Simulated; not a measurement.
# Tl8Sc2, r2SCANh: a self-consistent calculation at fixed positions

Program: an electronic-structure code (development build), plane waves with its own PAW datasets. The cell is a known structure type with other elements put in, then strained and with its atoms displaced. It was generated, and needn't be a real material.

## Input

Lengths are in Å, energies in eV and positions fractional. Keys for the starting density, mixing and convergence are left out.

```yaml
crystal:
  lattice:
    - [4.117066, 0.050278, 0.046202]
    - [1.977626, -6.707379, 0.064316]
    - [-0.118446, 0.065661, -10.190696]
  atoms:
    - { symbol: Tl, position: [0.92277, 0.157808, 0.747293] }
    - { symbol: Tl, position: [0.091643, 0.846791, 0.249675] }
    - { symbol: Tl, position: [0.254189, 0.49625, 0.748467] }
    - { symbol: Tl, position: [0.760654, 0.486235, 0.252895] }
    - { symbol: Tl, position: [0.619456, 0.716604, 0.950223] }
    - { symbol: Tl, position: [0.357511, 0.279582, 0.446773] }
    - { symbol: Tl, position: [0.357952, 0.29416, 0.062356] }
    - { symbol: Tl, position: [0.643434, 0.717959, 0.558684] }
    - { symbol: Sc, position: [0.986279, 0.006708, 0.995195] }
    - { symbol: Sc, position: [0.99652, 0.991639, 0.496184] }
kpoints:
  mp_grid: { grid: [3, 2, 1], shift: [0, 0, 0] }
magnetization:
  spin_polarized: false
scf:
  occupations: { method: fermi_dirac, width: 0.0104 }
hamiltonian:
  pseudopotentials: { kind: paw }
  xc: r2scanh
basis:
  ecutwfc: 500
```

## Result

The hybrid ran on the mesh above. Its free energy and density were then corrected to a 5×3×2 mesh, by adding the change that an r2SCAN run showed between the two meshes.

- Free energy: -95938.4202 eV per cell, -9593.8420 eV per atom (its zero depends on the PAW datasets)
- Valence electrons: 126
- k-points at the start of the run: 4
- Spin: not polarised

Electrons near each atom are the smooth valence density's integral over a sphere (radii in Å: Tl 1.40, Sc 1.40). The spheres may overlap, only waves up to 11 Å⁻¹ are summed, and the values aren't ionic charges.

| Atom | Electrons |
|---|---|
| Tl 1 | 11.40 |
| Tl 2 | 11.39 |
| Tl 3 | 11.30 |
| Tl 4 | 11.31 |
| Tl 5 | 11.32 |
| Tl 6 | 11.33 |
| Tl 7 | 11.33 |
| Tl 8 | 11.33 |
| Sc 9 | 9.53 |
| Sc 10 | 9.59 |

Long-wave Fourier components of the smooth valence density, as its integral over the cell times exp(-iG·r), in electrons:

| h k l | d, Å | Re | Im |
|---|---|---|---|
| 0 0 1 | 10.188 | -0.55 | -0.45 |
| 0 1 0 | 6.731 | -0.54 | -1.17 |
| 0 1 -1 | 5.650 | -3.51 | -0.14 |
| 0 1 1 | 5.583 | 1.99 | 0.01 |
| 0 0 2 | 5.094 | 7.61 | -1.02 |
| 0 1 -2 | 4.088 | 17.6 | 0.50 |
| 0 1 2 | 4.037 | 17.4 | 3.09 |
| 1 0 0 | 3.963 | 7.93 | -0.73 |
| 1 1 0 | 3.909 | 10.3 | -0.45 |
| 1 0 -1 | 3.716 | -0.56 | 0.14 |
| 1 1 -1 | 3.681 | 1.83 | -0.46 |
| 1 0 1 | 3.670 | -1.55 | -0.60 |
| 1 1 1 | 3.619 | 1.14 | -0.76 |
| 0 0 3 | 3.396 | 0.91 | -0.38 |

This state isn't known to be the ground state.
